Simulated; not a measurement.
# ZnAl2Se4, PBE: a self-consistent calculation at fixed positions

Program: an electronic-structure code (development build), plane waves with its own PAW datasets. The cell is a slab in vacuum. It was generated, and needn't be a real material.

## Input

Lengths are in Å, energies in eV and positions fractional. Keys for the starting density, mixing and convergence are left out.

```yaml
crystal:
  lattice:
    - [5.607448, 0.0, 0.0]
    - [0.019288, 5.557477, 0.0]
    - [0.0, 0.0, 15.681604]
  atoms:
    - { symbol: Zn, position: [0.287979, 0.711306, 0.215473] }
    - { symbol: Al, position: [0.797225, 0.694163, 0.041255] }
    - { symbol: Se, position: [0.544844, 0.941458, 0.125856] }
    - { symbol: Se, position: [0.065301, 0.958674, 0.308895] }
    - { symbol: Se, position: [0.073906, 0.424053, 0.12202] }
    - { symbol: Se, position: [0.559471, 0.45668, 0.315671] }
    - { symbol: Al, position: [0.78689, 0.195667, 0.224786] }
kpoints:
  mp_grid: { grid: [3, 3, 1], shift: [0.5, 0.5, 0.0] }
magnetization:
  spin_polarized: false
scf:
  occupations: { method: fermi_dirac }
  lower_state_search: "off"
hamiltonian:
  pseudopotentials: { kind: paw }
  xc: pbe
basis:
  ecutwfc: 420
```

## Result

- Free energy: -26272.0632 eV per cell, -3753.1519 eV per atom (its zero depends on the PAW datasets)
- Energy extrapolated to zero smearing: -26271.9691 eV per cell
- Valence electrons: 82
- k-points at the start of the run: 5
- Spin: not polarised

Electrons near each atom are the smooth valence density's integral over a sphere (radii in Å: Zn 1.40, Al 1.40, Se 1.40). The spheres may overlap, only waves up to 11 Å⁻¹ are summed, and the values aren't ionic charges.

| Atom | Electrons |
|---|---|
| Zn 1 | 11.35 |
| Al 2 | 1.82 |
| Se 3 | 15.11 |
| Se 4 | 14.91 |
| Se 5 | 15.00 |
| Se 6 | 14.87 |
| Al 7 | 2.07 |

Long-wave Fourier components of the smooth valence density, as its integral over the cell times exp(-iG·r), in electrons:

| h k l | d, Å | Re | Im |
|---|---|---|---|
| 0 0 1 | 15.682 | 15.9 | -66.2 |
| 0 0 2 | 7.841 | -31.2 | -15.4 |
| 1 0 0 | 5.607 | -2.71 | -9.79 |
| 0 1 0 | 5.558 | -1.87 | 8.56 |
| 1 0 1 | 5.280 | -9.84 | 0.44 |
| 1 0 -1 | 5.280 | 10.1 | -5.01 |
| 0 1 1 | 5.238 | 7.54 | 3.62 |
| 0 1 -1 | 5.238 | -8.00 | 1.32 |
| 0 0 3 | 5.227 | 0.36 | -0.75 |
| 1 0 2 | 4.561 | -3.15 | 9.66 |
| 1 0 -2 | 4.561 | 7.41 | 8.22 |
| 0 1 2 | 4.534 | 3.39 | -7.26 |
| 0 1 -2 | 4.534 | -3.32 | -6.77 |
| 1 1 0 | 3.954 | 9.08 | -4.32 |

This state isn't known to be the ground state.
